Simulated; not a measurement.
# CoO, PBE: a self-consistent calculation at fixed positions

Program: an electronic-structure code (development build), plane waves with its own PAW datasets. The cell is a known structure type with other elements put in, at an estimated volume. It was generated, and needn't be a real material.

## Input

Lengths are in Å, energies in eV and positions fractional. Keys for the starting density, mixing and convergence are left out.

```yaml
crystal:
  lattice:
    - [0.0, 2.14915739, 2.14915739]
    - [2.14915739, 0.0, 2.14915739]
    - [2.14915739, 2.14915739, 0.0]
  atoms:
    - { symbol: Co, position: [0.0, 0.0, 0.0], spin: 3.0 }
    - { symbol: O, position: [0.5, 0.5, 0.5] }
kpoints:
  mp_grid: { grid: [7, 7, 7], shift: [0.0, 0.0, 0.0] }
magnetization:
  spin_polarized: true
scf:
  occupations: { method: fermi_dirac, width: 0.0474 }
  lower_state_search: "off"
hamiltonian:
  pseudopotentials: { kind: paw }
  xc: pbe
basis:
  ecutwfc: 420
```

## Result

- Free energy: -5692.1024 eV per cell, -2846.0512 eV per atom (its zero depends on the PAW datasets)
- Energy extrapolated to zero smearing: -5692.0873 eV per cell
- Valence electrons: 23
- k-points at the start of the run: 20
- Spin: collinear
- Total spin moment of the cell: about 3.0 μB

Electrons near each atom are the smooth valence density's integral over a sphere (radii in Å: Co 1.39, O 0.95). The spheres may overlap, only waves up to 11 Å⁻¹ are summed, and the values aren't ionic charges. The spin moments are the program's own, from other spheres that don't overlap.

| Atom | Electrons | Spin moment, μB |
|---|---|---|
| Co 1 | 16.45 | 2.53 |
| O 2 | 5.71 | 0.33 |

Long-wave Fourier components of the smooth valence density, as its integral over the cell times exp(-iG·r), in electrons:

| h k l | d, Å | Re | Im |
|---|---|---|---|
| 0 0 1 | 2.482 | 7.38 | 0.00 |
| 0 1 0 | 2.482 | 7.38 | 0.00 |
| 1 0 0 | 2.482 | 7.38 | 0.00 |
| 1 1 1 | 2.482 | 7.38 | 0.00 |
| 0 1 1 | 2.149 | 13.4 | 0.00 |
| 1 0 1 | 2.149 | 13.4 | 0.00 |
| 1 1 0 | 2.149 | 13.4 | 0.00 |
| 0 1 -1 | 1.520 | 9.10 | 0.00 |
| 1 0 -1 | 1.520 | 9.10 | 0.00 |
| 1 1 2 | 1.520 | 9.10 | 0.00 |
| 1 2 1 | 1.520 | 9.10 | 0.00 |
| 1 -1 0 | 1.520 | 9.10 | 0.00 |
| 2 1 1 | 1.520 | 9.10 | 0.00 |
| 0 1 2 | 1.296 | 4.59 | 0.00 |

This state isn't known to be the ground state.
